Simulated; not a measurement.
# Y2Se6Ag2Ba2, r2SCAN: a self-consistent calculation at fixed positions

Program: an electronic-structure code (development build), plane waves with its own PAW datasets. The cell matches entry 1509225 of the Crystallography Open Database, at 1.044 times its volume per atom.

## Input

Lengths are in Å, energies in eV and positions fractional. Keys for the starting density, mixing and convergence are left out.

```yaml
crystal:
  lattice:
    - [2.15005139, 7.11611724, 0.0]
    - [2.15005139, -7.11611724, 0.0]
    - [0.0, 0.0, -10.7893119]
  atoms:
    - { symbol: "Y", position: [0.0, 0.0, 0.0] }
    - { symbol: "Y", position: [0.0, 0.0, 0.5] }
    - { symbol: Se, position: [0.63717, 0.36283, 0.95087] }
    - { symbol: Se, position: [0.36283, 0.63717, 0.45087] }
    - { symbol: Se, position: [0.36283, 0.63717, 0.04913] }
    - { symbol: Se, position: [0.63717, 0.36283, 0.54913] }
    - { symbol: Ag, position: [0.53155, 0.46845, 0.75] }
    - { symbol: Ag, position: [0.46845, 0.53155, 0.25] }
    - { symbol: Se, position: [0.0787, 0.9213, 0.25] }
    - { symbol: Se, position: [0.9213, 0.0787, 0.75] }
    - { symbol: Ba, position: [0.24967, 0.75033, 0.75] }
    - { symbol: Ba, position: [0.75033, 0.24967, 0.25] }
kpoints:
  mp_grid: { grid: [5, 5, 2], shift: [0.0, 0.0, 0.0] }
magnetization:
  spin_polarized: false
scf:
  occupations: { method: fermi_dirac }
  lower_state_search: "off"
hamiltonian:
  pseudopotentials: { kind: paw }
  xc: r2scan
basis:
  ecutwfc: 500
```

## Result

- Free energy: -67746.7256 eV per cell, -5645.5605 eV per atom (its zero depends on the PAW datasets)
- Energy extrapolated to zero smearing: -67746.7256 eV per cell
- Valence electrons: 176
- k-points at the start of the run: 18
- Spin: not polarised

Electrons near each atom are the smooth valence density's integral over a sphere (radii in Å: Y 1.40, Se 1.40, Ag 1.40, Ba 1.40). The spheres may overlap, only waves up to 11 Å⁻¹ are summed, and the values aren't ionic charges.

| Atom | Electrons |
|---|---|
| Y 1 | 8.69 |
| Y 2 | 8.69 |
| Se 3 | 15.09 |
| Se 4 | 15.09 |
| Se 5 | 15.09 |
| Se 6 | 15.09 |
| Ag 7 | 18.14 |
| Ag 8 | 18.14 |
| Se 9 | 15.18 |
| Se 10 | 15.18 |
| Ba 11 | 7.31 |
| Ba 12 | 7.31 |

Long-wave Fourier components of the smooth valence density, as its integral over the cell times exp(-iG·r), in electrons:

| h k l | d, Å | Re | Im |
|---|---|---|---|
| 1 -1 0 | 7.116 | 42.2 | 0.00 |
| 1 -1 1 | 5.940 | 6.36 | 0.00 |
| 1 -1 -1 | 5.940 | -6.36 | 0.00 |
| 0 0 2 | 5.395 | -12.1 | 0.00 |
| 1 -1 2 | 4.299 | -24.0 | 0.00 |
| 1 -1 -2 | 4.299 | -24.0 | 0.00 |
| 1 0 0 | 4.116 | -26.7 | 0.00 |
| 0 1 0 | 4.116 | -26.7 | 0.00 |
| 1 0 1 | 3.846 | -19.5 | 0.00 |
| 1 0 -1 | 3.846 | 19.5 | 0.00 |
| 0 1 1 | 3.846 | 19.5 | 0.00 |
| 0 1 -1 | 3.846 | -19.5 | 0.00 |
| 2 -2 0 | 3.558 | -14.9 | 0.00 |
| 2 -2 1 | 3.379 | -6.57 | 0.00 |

This state isn't known to be the ground state.
